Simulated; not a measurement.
# Tl2K2P2, PBE: a self-consistent calculation at fixed positions

Program: an electronic-structure code (development build), plane waves with its own PAW datasets. The cell is disordered. It was generated, and needn't be a real material.

## Input

Lengths are in Å, energies in eV and positions fractional. Keys for the starting density, mixing and convergence are left out.

```yaml
crystal:
  lattice:
    - [5.627652, -0.466397, 0.423988]
    - [-0.905314, 4.759784, 0.215814]
    - [0.261105, 0.694687, 6.217608]
  atoms:
    - { symbol: Tl, position: [0.403159, 0.836074, 0.513081] }
    - { symbol: Tl, position: [0.910617, 0.596115, 0.782804] }
    - { symbol: K, position: [0.990917, 0.155385, 0.40029] }
    - { symbol: K, position: [0.316723, 0.243618, 0.860511] }
    - { symbol: P, position: [0.582049, 0.800555, 0.994262] }
    - { symbol: P, position: [0.599421, 0.457936, 0.361419] }
kpoints:
  mp_grid: { grid: [4, 4, 3], shift: [0.5, 0.0, 0.5] }
magnetization:
  spin_polarized: false
scf:
  occupations: { method: fermi_dirac }
  lower_state_search: "off"
hamiltonian:
  pseudopotentials: { kind: paw }
  xc: pbe
basis:
  ecutwfc: 420
```

## Result

- Free energy: -27474.3786 eV per cell, -4579.0631 eV per atom (its zero depends on the PAW datasets)
- Energy extrapolated to zero smearing: -27474.3551 eV per cell
- Valence electrons: 54
- k-points at the start of the run: 24
- Spin: not polarised

Electrons near each atom are the smooth valence density's integral over a sphere (radii in Å: Tl 1.40, K 1.40, P 1.39). The spheres may overlap, only waves up to 11 Å⁻¹ are summed, and the values aren't ionic charges.

| Atom | Electrons |
|---|---|
| Tl 1 | 11.38 |
| Tl 2 | 11.33 |
| K 3 | 7.91 |
| K 4 | 7.94 |
| P 5 | 4.23 |
| P 6 | 4.29 |

Long-wave Fourier components of the smooth valence density, as its integral over the cell times exp(-iG·r), in electrons:

| h k l | d, Å | Re | Im |
|---|---|---|---|
| 0 0 1 | 6.124 | -8.51 | 10.1 |
| 1 0 0 | 5.400 | -1.84 | -2.52 |
| 0 1 0 | 4.602 | -1.16 | 3.78 |
| 1 0 1 | 4.395 | 2.96 | 5.83 |
| 1 -1 0 | 4.127 | -0.58 | -1.39 |
| 0 1 1 | 4.047 | -10.5 | -9.63 |
| 1 0 -1 | 3.776 | -0.58 | -0.30 |
| 1 -1 -1 | 3.498 | -3.16 | -4.08 |
| 0 1 -1 | 3.396 | -1.61 | 2.89 |
| 1 -1 1 | 3.351 | 16.6 | -9.06 |
| 1 1 0 | 3.097 | -7.90 | -10.8 |
| 0 0 2 | 3.062 | 2.80 | 13.6 |
| 1 1 1 | 3.030 | -13.6 | -2.78 |
| 1 0 2 | 2.856 | -8.66 | -1.00 |

This state isn't known to be the ground state.
